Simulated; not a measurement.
# W2BiCuO8, r2SCAN: a self-consistent calculation at fixed positions

Program: an electronic-structure code (development build), plane waves with its own PAW datasets. The cell is disordered. It was generated, and needn't be a real material.

## Input

Lengths are in Å, energies in eV and positions fractional. Keys for the starting density, mixing and convergence are left out.

```yaml
crystal:
  lattice:
    - [4.789855, 0.559524, -0.334705]
    - [0.286742, 5.367507, -0.29994]
    - [0.511582, 1.190923, 6.804853]
  atoms:
    - { symbol: W, position: [0.523135, 0.094477, 0.887953] }
    - { symbol: W, position: [0.979832, 0.491944, 0.479355] }
    - { symbol: Bi, position: [0.345339, 0.589422, 0.099608] }
    - { symbol: Cu, position: [0.45305, 0.910191, 0.450184] }
    - { symbol: O, position: [0.0201, 0.129127, 0.763326] }
    - { symbol: O, position: [0.475905, 0.488589, 0.622369] }
    - { symbol: O, position: [0.780331, 0.768108, 0.162069] }
    - { symbol: O, position: [0.704675, 0.628897, 0.809713] }
    - { symbol: O, position: [0.019104, 0.011553, 0.051864] }
    - { symbol: O, position: [0.216257, 0.78765, 0.7481] }
    - { symbol: O, position: [0.952091, 0.968738, 0.534838] }
    - { symbol: O, position: [0.912245, 0.378174, 0.002352] }
kpoints:
  mp_grid: { grid: [4, 4, 3], shift: [0.5, 0.0, 0.5] }
magnetization:
  spin_polarized: false
scf:
  occupations: { method: cold, width: 0.1801 }
  lower_state_search: "off"
hamiltonian:
  pseudopotentials: { kind: paw }
  xc: r2scan
basis:
  ecutwfc: 500
```

## Result

- Free energy: -44348.3440 eV per cell, -3695.6953 eV per atom (its zero depends on the PAW datasets)
- Energy extrapolated to zero smearing: -44348.3452 eV per cell
- Valence electrons: 110
- k-points at the start of the run: 24
- Spin: not polarised

Electrons near each atom are the smooth valence density's integral over a sphere (radii in Å: W 1.40, Bi 1.40, Cu 1.40, O 0.95). The spheres may overlap, only waves up to 11 Å⁻¹ are summed, and the values aren't ionic charges.

| Atom | Electrons |
|---|---|
| W 1 | 11.53 |
| W 2 | 11.56 |
| Bi 3 | 12.55 |
| Cu 4 | 17.91 |
| O 5 | 5.34 |
| O 6 | 5.36 |
| O 7 | 5.40 |
| O 8 | 5.33 |
| O 9 | 5.35 |
| O 10 | 5.32 |
| O 11 | 5.33 |
| O 12 | 5.30 |

Long-wave Fourier components of the smooth valence density, as the integral over the cell of the density times exp(-iG·r), in electrons:

| h k l | d, Å | Re | Im |
|---|---|---|---|
| 0 0 1 | 6.877 | -2.45 | 8.14 |
| 0 1 0 | 5.266 | 6.05 | 16.1 |
| 1 0 0 | 4.762 | -6.86 | -3.84 |
| 0 1 1 | 4.442 | 3.56 | -4.18 |
| 0 1 -1 | 3.961 | -14.1 | -11.9 |
| 1 0 1 | 3.923 | 0.75 | 3.84 |
| 1 0 -1 | 3.907 | 4.19 | 2.47 |
| 1 1 0 | 3.876 | -3.59 | -12.7 |
| 1 1 1 | 3.515 | 14.5 | 17.3 |
| 0 0 2 | 3.438 | 22.4 | 0.61 |
| 1 -1 0 | 3.266 | -11.6 | 8.59 |
| 1 1 -1 | 3.253 | 9.72 | 2.59 |
| 0 1 2 | 3.049 | 9.37 | 14.2 |
| 1 -1 -1 | 3.034 | 4.14 | -2.63 |

This state isn't known to be the ground state.
